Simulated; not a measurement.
# Li2BrP, r2SCAN: a self-consistent calculation at fixed positions

Program: an electronic-structure code (development build), plane waves with its own PAW datasets. The cell is a known structure type with other elements put in, at an estimated volume. It was generated, and needn't be a real material.

## Input

Lengths are in Å, energies in eV and positions fractional. Keys for the starting density, mixing and convergence are left out.

```yaml
crystal:
  lattice:
    - [3.703132, 0.0, 0.0]
    - [-1.851566, 3.207007, 0.0]
    - [-1.851566, 1.069002, 6.355184]
  atoms:
    - { symbol: Li, position: [0.2297, 0.7703, 0.6891] }
    - { symbol: Li, position: [0.7703, 0.2297, 0.3109] }
    - { symbol: Br, position: [0.0, 0.0, 0.0] }
    - { symbol: P, position: [0.5, 0.5, 0.5] }
kpoints:
  mp_grid: { grid: [6, 6, 3], shift: [0.5, 0.5, 0.0] }
magnetization:
  spin_polarized: false
scf:
  occupations: { method: fermi_dirac }
  lower_state_search: "off"
hamiltonian:
  pseudopotentials: { kind: paw }
  xc: r2scan
basis:
  ecutwfc: 500
```

## Result

- Free energy: -3964.0719 eV per cell, -991.0180 eV per atom (its zero depends on the PAW datasets)
- Energy extrapolated to zero smearing: -3964.0143 eV per cell
- Valence electrons: 18
- k-points at the start of the run: 33
- Spin: not polarised

Electrons near each atom are the smooth valence density's integral over a sphere (radii in Å: Li 1.40, Br 1.40, P 1.39). The spheres may overlap, only waves up to 11 Å⁻¹ are summed, and the values aren't ionic charges.

| Atom | Electrons |
|---|---|
| Li 1 | 2.80 |
| Li 2 | 2.80 |
| Br 3 | 6.03 |
| P 4 | 4.19 |

Long-wave Fourier components of the smooth valence density, as its integral over the cell times exp(-iG·r), in electrons:

| h k l | d, Å | Re | Im |
|---|---|---|---|
| 0 0 1 | 6.355 | -0.07 | 0.00 |
| 0 0 2 | 3.178 | 2.53 | 0.00 |
| 0 1 0 | 3.163 | 1.70 | 0.00 |
| 1 0 0 | 3.163 | 1.70 | 0.00 |
| 1 -1 -1 | 3.163 | 1.70 | 0.00 |
| 0 1 1 | 3.040 | 1.16 | 0.00 |
| 1 0 -1 | 3.040 | 1.16 | 0.00 |
| 1 -1 0 | 3.040 | 1.16 | 0.00 |
| 0 1 -1 | 2.661 | 6.39 | 0.00 |
| 1 0 1 | 2.661 | 6.39 | 0.00 |
| 1 -1 -2 | 2.661 | 6.39 | 0.00 |
| 0 1 2 | 2.454 | 2.83 | 0.00 |
| 1 0 -2 | 2.454 | 2.83 | 0.00 |
| 1 -1 1 | 2.454 | 2.83 | 0.00 |

This state isn't known to be the ground state.
